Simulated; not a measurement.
# H6RuMg2, LDA: a self-consistent calculation at fixed positions

Program: an electronic-structure code (development build), plane waves with its own PAW datasets. The cell is a known structure type with other elements put in, at an estimated volume. It was generated, and needn't be a real material.

## Input

Lengths are in Å, energies in eV and positions fractional. Keys for the starting density, mixing and convergence are left out.

```yaml
crystal:
  lattice:
    - [0.0, 3.20457849, 3.20457849]
    - [3.20457849, 0.0, 3.20457849]
    - [3.20457849, 3.20457849, 0.0]
  atoms:
    - { symbol: H, position: [0.758, 0.242, 0.242] }
    - { symbol: H, position: [0.242, 0.758, 0.242] }
    - { symbol: H, position: [0.242, 0.758, 0.758] }
    - { symbol: H, position: [0.758, 0.242, 0.758] }
    - { symbol: H, position: [0.242, 0.242, 0.758] }
    - { symbol: H, position: [0.758, 0.758, 0.242] }
    - { symbol: Ru, position: [0.0, 0.0, 0.0] }
    - { symbol: Mg, position: [0.25, 0.25, 0.25] }
    - { symbol: Mg, position: [0.75, 0.75, 0.75] }
kpoints:
  mp_grid: { grid: [5, 5, 5], shift: [0.0, 0.0, 0.0] }
magnetization:
  spin_polarized: false
scf:
  occupations: { method: fermi_dirac }
hamiltonian:
  pseudopotentials: { kind: paw }
  xc: lda
basis:
  ecutwfc: 420
```

## Result

- Free energy: -9658.1527 eV per cell, -1073.1281 eV per atom (its zero depends on the PAW datasets)
- Energy extrapolated to zero smearing: -9658.1527 eV per cell
- Valence electrons: 42
- k-points at the start of the run: 10
- Spin: not polarised

Electrons near each atom are the smooth valence density's integral over a sphere (radii in Å: H 0.66, Ru 1.40, Mg 1.40). The spheres may overlap, only waves up to 11 Å⁻¹ are summed, and the values aren't ionic charges.

| Atom | Electrons |
|---|---|
| H 1 | 0.76 |
| H 2 | 0.76 |
| H 3 | 0.76 |
| H 4 | 0.76 |
| H 5 | 0.76 |
| H 6 | 0.76 |
| Ru 7 | 16.60 |
| Mg 8 | 9.13 |
| Mg 9 | 9.13 |

Long-wave Fourier components of the smooth valence density, as its integral over the cell times exp(-iG·r), in electrons:

| h k l | d, Å | Re | Im |
|---|---|---|---|
| 0 0 1 | 3.700 | 11.7 | 0.00 |
| 0 1 0 | 3.700 | 11.7 | 0.00 |
| 1 0 0 | 3.700 | 11.7 | 0.00 |
| 1 1 1 | 3.700 | 11.7 | 0.00 |
| 0 1 1 | 3.205 | -2.89 | 0.00 |
| 1 0 1 | 3.205 | -2.89 | 0.00 |
| 1 1 0 | 3.205 | -2.89 | 0.00 |
| 0 1 -1 | 2.266 | 18.2 | 0.00 |
| 1 0 -1 | 2.266 | 18.2 | 0.00 |
| 1 1 2 | 2.266 | 18.2 | 0.00 |
| 1 2 1 | 2.266 | 18.2 | 0.00 |
| 1 -1 0 | 2.266 | 18.2 | 0.00 |
| 2 1 1 | 2.266 | 18.2 | 0.00 |
| 0 1 2 | 1.932 | 5.24 | 0.00 |

This state isn't known to be the ground state.
